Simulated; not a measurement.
# AgMgAsGeLa2I2, PBE: a self-consistent calculation at fixed positions

Program: an electronic-structure code (development build), plane waves with its own PAW datasets. The cell is a stack of two films. It was generated, and needn't be a real material.

## Input

Lengths are in Å, energies in eV and positions fractional. Keys for the starting density, mixing and convergence are left out.

```yaml
crystal:
  lattice:
    - [4.474252, 0.041962, 0.196912]
    - [2.273465, 3.813112, 0.045332]
    - [0.677499, -0.211057, 15.372139]
  atoms:
    - { symbol: Ag, position: [0.227387, 0.057925, 0.111392] }
    - { symbol: Mg, position: [0.906907, 0.730831, 0.057699] }
    - { symbol: As, position: [0.554461, 0.415455, 0.180902] }
    - { symbol: Ge, position: [0.203565, 0.007928, 0.310374] }
    - { symbol: La, position: [0.534956, 0.322269, 0.430812] }
    - { symbol: La, position: [0.522726, 0.346416, 0.933643] }
    - { symbol: I, position: [0.887763, 0.634186, 0.571415] }
    - { symbol: I, position: [0.189055, 0.003299, 0.792618] }
kpoints:
  mp_grid: { grid: [5, 5, 2], shift: [0.5, 0.0, 0.0] }
magnetization:
  spin_polarized: false
scf:
  occupations: { method: fermi_dirac }
  lower_state_search: "off"
hamiltonian:
  pseudopotentials: { kind: paw }
  xc: pbe
basis:
  ecutwfc: 420
```

## Result

- Free energy: -46195.4009 eV per cell, -5774.4251 eV per atom (its zero depends on the PAW datasets)
- Energy extrapolated to zero smearing: -46195.3006 eV per cell
- Valence electrons: 114
- k-points at the start of the run: 26
- Spin: not polarised

Electrons near each atom are the smooth valence density's integral over a sphere (radii in Å: Ag 1.40, Mg 1.40, As 1.40, Ge 1.40, La 1.40, I 1.40). The spheres may overlap, only waves up to 11 Å⁻¹ are summed, and the values aren't ionic charges.

| Atom | Electrons |
|---|---|
| Ag 1 | 18.17 |
| Mg 2 | 9.12 |
| As 3 | 13.81 |
| Ge 4 | 12.65 |
| La 5 | 8.17 |
| La 6 | 8.17 |
| I 7 | 15.11 |
| I 8 | 15.10 |

Long-wave Fourier components of the smooth valence density, as its integral over the cell times exp(-iG·r), in electrons:

| h k l | d, Å | Re | Im |
|---|---|---|---|
| 0 0 1 | 15.323 | 14.1 | -18.6 |
| 0 0 2 | 7.661 | -0.23 | -15.8 |
| 0 0 3 | 5.108 | -18.1 | -9.42 |
| 1 1 0 | 3.880 | 5.21 | -17.9 |
| 0 0 4 | 3.831 | -12.4 | -23.7 |
| 1 1 1 | 3.818 | 4.29 | -15.0 |
| 1 0 0 | 3.810 | 3.85 | -18.0 |
| 0 1 0 | 3.790 | 12.1 | -4.43 |
| 1 0 1 | 3.778 | -11.4 | -0.25 |
| 1 1 -1 | 3.707 | 13.1 | 4.49 |
| 0 1 -1 | 3.705 | 21.1 | -4.98 |
| 0 1 1 | 3.655 | 0.78 | -8.18 |
| 1 0 -1 | 3.622 | 1.22 | -22.8 |
| 1 1 2 | 3.551 | -19.5 | 39.1 |

This state isn't known to be the ground state.
